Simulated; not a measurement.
# TmRh, r2SCAN: a self-consistent calculation at fixed positions

Program: an electronic-structure code (development build), plane waves with its own PAW datasets. The cell is a known structure type with other elements put in, at an estimated volume. It was generated, and needn't be a real material.

## Input

Lengths are in Å, energies in eV and positions fractional. Keys for the starting density, mixing and convergence are left out.

```yaml
crystal:
  lattice:
    - [3.348726, 0.0, 0.0]
    - [0.0, 3.348726, 0.0]
    - [0.0, 0.0, 3.348726]
  atoms:
    - { symbol: Tm, position: [0.5, 0.5, 0.5] }
    - { symbol: Rh, position: [0.0, 0.0, 0.0] }
kpoints:
  mp_grid: { grid: [5, 5, 5], shift: [0.5, 0.5, 0.5] }
magnetization:
  spin_polarized: false
scf:
  occupations: { method: fermi_dirac }
hamiltonian:
  pseudopotentials: { kind: paw }
  xc: r2scan
basis:
  ecutwfc: 500
```

## Result

- Free energy: -19338.5974 eV per cell, -9669.2987 eV per atom (its zero depends on the PAW datasets)
- Energy extrapolated to zero smearing: -19338.4479 eV per cell
- Valence electrons: 40
- k-points at the start of the run: 63 (the crystal's symmetry wasn't imposed)
- Spin: not polarised

Electrons near each atom are the smooth valence density's integral over a sphere (radii in Å: Tm 1.40, Rh 1.40). The spheres may overlap, only waves up to 11 Å⁻¹ are summed, and the values aren't ionic charges.

| Atom | Electrons |
|---|---|
| Tm 1 | 21.06 |
| Rh 2 | 16.32 |

Long-wave Fourier components of the smooth valence density, as its integral over the cell times exp(-iG·r), in electrons:

| h k l | d, Å | Re | Im |
|---|---|---|---|
| 0 0 1 | 3.349 | -5.01 | 0.00 |
| 0 1 0 | 3.349 | -5.01 | 0.00 |
| 1 0 0 | 3.349 | -5.01 | 0.00 |
| 0 1 1 | 2.368 | 21.9 | 0.00 |
| 0 1 -1 | 2.368 | 21.9 | 0.00 |
| 1 0 1 | 2.368 | 21.9 | 0.00 |
| 1 0 -1 | 2.368 | 21.9 | 0.00 |
| 1 1 0 | 2.368 | 21.9 | 0.00 |
| 1 -1 0 | 2.368 | 21.9 | 0.00 |
| 1 1 1 | 1.933 | -4.97 | 0.00 |
| 1 1 -1 | 1.933 | -4.97 | 0.00 |
| 1 -1 1 | 1.933 | -4.97 | 0.00 |
| 1 -1 -1 | 1.933 | -4.97 | 0.00 |
| 0 0 2 | 1.674 | 14.3 | 0.00 |

This state isn't known to be the ground state.
